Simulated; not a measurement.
# Lu2Sr2Cu2S6, a composed functional: a self-consistent calculation at fixed positions

Program: an electronic-structure code (development build), plane waves with its own PAW datasets. The cell is strained, with displaced atoms. It was generated, and needn't be a real material.

## Input

Lengths are in Å, energies in eV and positions fractional. Keys for the starting density, mixing and convergence are left out.

```yaml
crystal:
  lattice:
    - [4.002552, 0.039376, -0.005043]
    - [1.936084, -6.349936, -0.003719]
    - [0.01292, -0.001853, -10.034144]
  atoms:
    - { symbol: Lu, position: [0.975006, 0.007276, 0.99783] }
    - { symbol: Lu, position: [0.986434, 0.000748, 0.509783] }
    - { symbol: Sr, position: [0.737133, 0.504953, 0.741313] }
    - { symbol: Sr, position: [0.231219, 0.52832, 0.236765] }
    - { symbol: Cu, position: [0.480139, 0.06869, 0.750451] }
    - { symbol: Cu, position: [0.51685, 0.95681, 0.253276] }
    - { symbol: S, position: [0.371073, 0.261117, 0.938677] }
    - { symbol: S, position: [0.591389, 0.732639, 0.430925] }
    - { symbol: S, position: [0.651861, 0.72999, 0.073471] }
    - { symbol: S, position: [0.340651, 0.29115, 0.555255] }
    - { symbol: S, position: [0.077592, 0.888668, 0.74075] }
    - { symbol: S, position: [0.918338, 0.162914, 0.260705] }
kpoints:
  mp_grid: { grid: [5, 3, 2], shift: [0.5, 0.5, 0.0] }
magnetization:
  spin_polarized: false
scf:
  occupations: { method: fermi_dirac }
  lower_state_search: "off"
hamiltonian:
  pseudopotentials: { kind: paw }
  xc: { exchange: r2scan, correlation: pbesol }
basis:
  ecutwfc: 500
```

## Result

- Free energy: -55381.3511 eV per cell, -4615.1126 eV per atom (its zero depends on the PAW datasets)
- Energy extrapolated to zero smearing: -55381.3511 eV per cell
- Valence electrons: 144
- k-points at the start of the run: 16
- Spin: not polarised

Electrons near each atom are the smooth valence density's integral over a sphere (radii in Å: Lu 1.40, Sr 1.40, Cu 1.40, S 1.32). The spheres may overlap, only waves up to 11 Å⁻¹ are summed, and the values aren't ionic charges.

| Atom | Electrons |
|---|---|
| Lu 1 | 22.84 |
| Lu 2 | 22.91 |
| Sr 3 | 7.96 |
| Sr 4 | 8.02 |
| Cu 5 | 18.87 |
| Cu 6 | 18.77 |
| S 7 | 5.53 |
| S 8 | 5.48 |
| S 9 | 5.50 |
| S 10 | 5.44 |
| S 11 | 5.65 |
| S 12 | 5.50 |

Long-wave Fourier components of the smooth valence density, as its integral over the cell times exp(-iG·r), in electrons:

| h k l | d, Å | Re | Im |
|---|---|---|---|
| 0 0 1 | 10.034 | -0.93 | 0.89 |
| 0 1 0 | 6.369 | 65.9 | -3.13 |
| 0 1 1 | 5.378 | 13.3 | 0.74 |
| 0 1 -1 | 5.376 | -13.4 | -2.62 |
| 0 0 2 | 5.017 | -2.36 | -3.03 |
| 0 1 2 | 3.942 | 15.4 | 1.14 |
| 0 1 -2 | 3.940 | 13.0 | -0.75 |
| 1 0 0 | 3.840 | 3.39 | 3.71 |
| 1 1 0 | 3.796 | 5.45 | 4.50 |
| 1 0 1 | 3.589 | 0.10 | 2.78 |
| 1 0 -1 | 3.584 | 0.33 | 0.86 |
| 1 1 1 | 3.554 | -4.12 | 4.52 |
| 1 1 -1 | 3.548 | 2.09 | -0.14 |
| 0 0 3 | 3.345 | 1.29 | 3.48 |

This state isn't known to be the ground state.
